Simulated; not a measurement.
# BaSnAg2Se4, r2SCAN: a self-consistent calculation at fixed positions

Program: an electronic-structure code (development build), plane waves with its own PAW datasets. The cell is strained, with displaced atoms. It was generated, and needn't be a real material.

## Input

Lengths are in Å, energies in eV and positions fractional. Keys for the starting density, mixing and convergence are left out.

```yaml
crystal:
  lattice:
    - [-3.60744, 3.822852, 4.368114]
    - [3.613999, -3.887388, 4.43176]
    - [3.51583, 3.800469, -4.426162]
  atoms:
    - { symbol: Ba, position: [0.985909, 0.002915, 0.004584] }
    - { symbol: Sn, position: [0.487334, 0.485484, 0.007958] }
    - { symbol: Ag, position: [0.678984, 0.21555, 0.536066] }
    - { symbol: Ag, position: [0.313366, 0.776836, 0.444682] }
    - { symbol: Se, position: [0.559189, 0.516141, 0.383027] }
    - { symbol: Se, position: [0.168001, 0.086436, 0.604487] }
    - { symbol: Se, position: [0.413965, 0.856604, 0.966028] }
    - { symbol: Se, position: [0.88037, 0.469605, 0.006514] }
kpoints:
  mp_grid: { grid: [3, 3, 4], shift: [0.5, 0.5, 0.0] }
magnetization:
  spin_polarized: false
scf:
  occupations: { method: gaussian, width: 0.1334 }
  lower_state_search: "off"
hamiltonian:
  pseudopotentials: { kind: paw }
  xc: r2scan
basis:
  ecutwfc: 500
```

## Result

- Free energy: -49129.2344 eV per cell, -6141.1543 eV per atom (its zero depends on the PAW datasets)
- Energy extrapolated to zero smearing: -49129.2344 eV per cell
- Valence electrons: 126
- k-points at the start of the run: 19
- Spin: not polarised

Electrons near each atom are the smooth valence density's integral over a sphere (radii in Å: Ba 1.40, Sn 1.40, Ag 1.40, Se 1.40). The spheres may overlap, only waves up to 11 Å⁻¹ are summed, and the values aren't ionic charges.

| Atom | Electrons |
|---|---|
| Ba 1 | 7.28 |
| Sn 2 | 12.29 |
| Ag 3 | 17.97 |
| Ag 4 | 18.04 |
| Se 5 | 15.21 |
| Se 6 | 15.10 |
| Se 7 | 14.89 |
| Se 8 | 15.10 |

Long-wave Fourier components of the smooth valence density, as the integral over the cell of the density times exp(-iG·r), in electrons:

| h k l | d, Å | Re | Im |
|---|---|---|---|
| 0 1 -1 | 5.804 | -27.5 | -7.40 |
| 1 0 0 | 5.719 | -26.5 | -5.48 |
| 0 1 0 | 5.542 | -5.26 | 1.54 |
| 1 0 -1 | 5.535 | 6.82 | -3.11 |
| 1 -1 0 | 5.270 | -13.6 | -12.5 |
| 0 0 1 | 5.144 | -7.50 | -1.03 |
| 1 1 -1 | 4.400 | -27.6 | 2.65 |
| 1 -1 1 | 3.811 | 4.18 | 3.00 |
| 1 -1 -1 | 3.564 | -0.50 | 7.64 |
| 0 2 -1 | 3.396 | 27.0 | 32.8 |
| 2 0 -1 | 3.359 | 29.6 | 46.3 |
| 1 1 -2 | 3.359 | 17.3 | -32.0 |
| 1 1 0 | 3.329 | 36.4 | -35.0 |
| 1 -2 1 | 3.182 | 7.32 | 28.2 |

This state isn't known to be the ground state.
